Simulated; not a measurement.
# Sb2Fe2Cs4O4, PBE: a self-consistent calculation at fixed positions

Program: an electronic-structure code (development build), plane waves with its own PAW datasets. The cell is disordered. It was generated, and needn't be a real material.

## Input

Lengths are in Å, energies in eV and positions fractional. Keys for the starting density, mixing and convergence are left out.

```yaml
crystal:
  lattice:
    - [7.943619, 0.014844, -0.171631]
    - [1.531766, 7.660503, -0.922558]
    - [1.37464, -1.046697, 5.496033]
  atoms:
    - { symbol: Sb, position: [0.496842, 0.57931, 0.558906] }
    - { symbol: Sb, position: [0.194085, 0.990792, 0.507401] }
    - { symbol: Fe, position: [0.677672, 0.970397, 0.179094] }
    - { symbol: Fe, position: [0.501828, 0.959959, 0.608481] }
    - { symbol: Cs, position: [0.174072, 0.669204, 0.039312] }
    - { symbol: Cs, position: [0.852961, 0.680342, 0.633241] }
    - { symbol: Cs, position: [0.094858, 0.201488, 0.108774] }
    - { symbol: Cs, position: [0.633476, 0.352792, 0.976727] }
    - { symbol: O, position: [0.30349, 0.28978, 0.482995] }
    - { symbol: O, position: [0.917463, 0.033665, 0.743303] }
    - { symbol: O, position: [0.026226, 0.357205, 0.724002] }
    - { symbol: O, position: [0.730169, 0.191664, 0.450176] }
kpoints:
  mp_grid: { grid: [3, 3, 4], shift: [0.0, 0.5, 0.5] }
magnetization:
  spin_polarized: false
scf:
  occupations: { method: fermi_dirac }
  lower_state_search: "off"
hamiltonian:
  pseudopotentials: { kind: paw }
  xc: pbe
basis:
  ecutwfc: 420
```

## Result

- Free energy: -46867.2953 eV per cell, -3905.6079 eV per atom (its zero depends on the PAW datasets)
- Energy extrapolated to zero smearing: -46866.9483 eV per cell
- Valence electrons: 122
- k-points at the start of the run: 18
- Spin: not polarised

Electrons near each atom are the smooth valence density's integral over a sphere (radii in Å: Sb 1.40, Fe 1.40, Cs 1.40, O 0.95). The spheres may overlap, only waves up to 11 Å⁻¹ are summed, and the values aren't ionic charges.

| Atom | Electrons |
|---|---|
| Sb 1 | 12.99 |
| Sb 2 | 12.94 |
| Fe 3 | 14.98 |
| Fe 4 | 15.14 |
| Cs 5 | 6.73 |
| Cs 6 | 6.74 |
| Cs 7 | 6.74 |
| Cs 8 | 6.72 |
| O 9 | 5.27 |
| O 10 | 5.45 |
| O 11 | 5.35 |
| O 12 | 5.34 |

Long-wave Fourier components of the smooth valence density, as its integral over the cell times exp(-iG·r), in electrons:

| h k l | d, Å | Re | Im |
|---|---|---|---|
| 1 0 0 | 7.476 | -13.5 | 3.67 |
| 0 1 0 | 7.357 | 24.7 | -3.04 |
| 1 1 0 | 6.120 | -2.84 | -4.83 |
| 0 0 1 | 5.367 | -28.4 | 10.1 |
| 0 1 -1 | 5.125 | -5.82 | 4.11 |
| 1 0 1 | 5.085 | 20.6 | 11.9 |
| 1 -1 0 | 4.661 | -1.43 | 14.2 |
| 1 -1 1 | 4.398 | -2.16 | 8.81 |
| 1 1 -1 | 4.075 | -11.0 | 16.5 |
| 1 1 1 | 3.997 | 16.6 | 17.2 |
| 1 0 -1 | 3.876 | 10.9 | 7.96 |
| 0 1 1 | 3.826 | -11.6 | -9.78 |
| 2 1 0 | 3.761 | -15.6 | -5.53 |
| 2 0 0 | 3.738 | 3.65 | -19.4 |

This state isn't known to be the ground state.
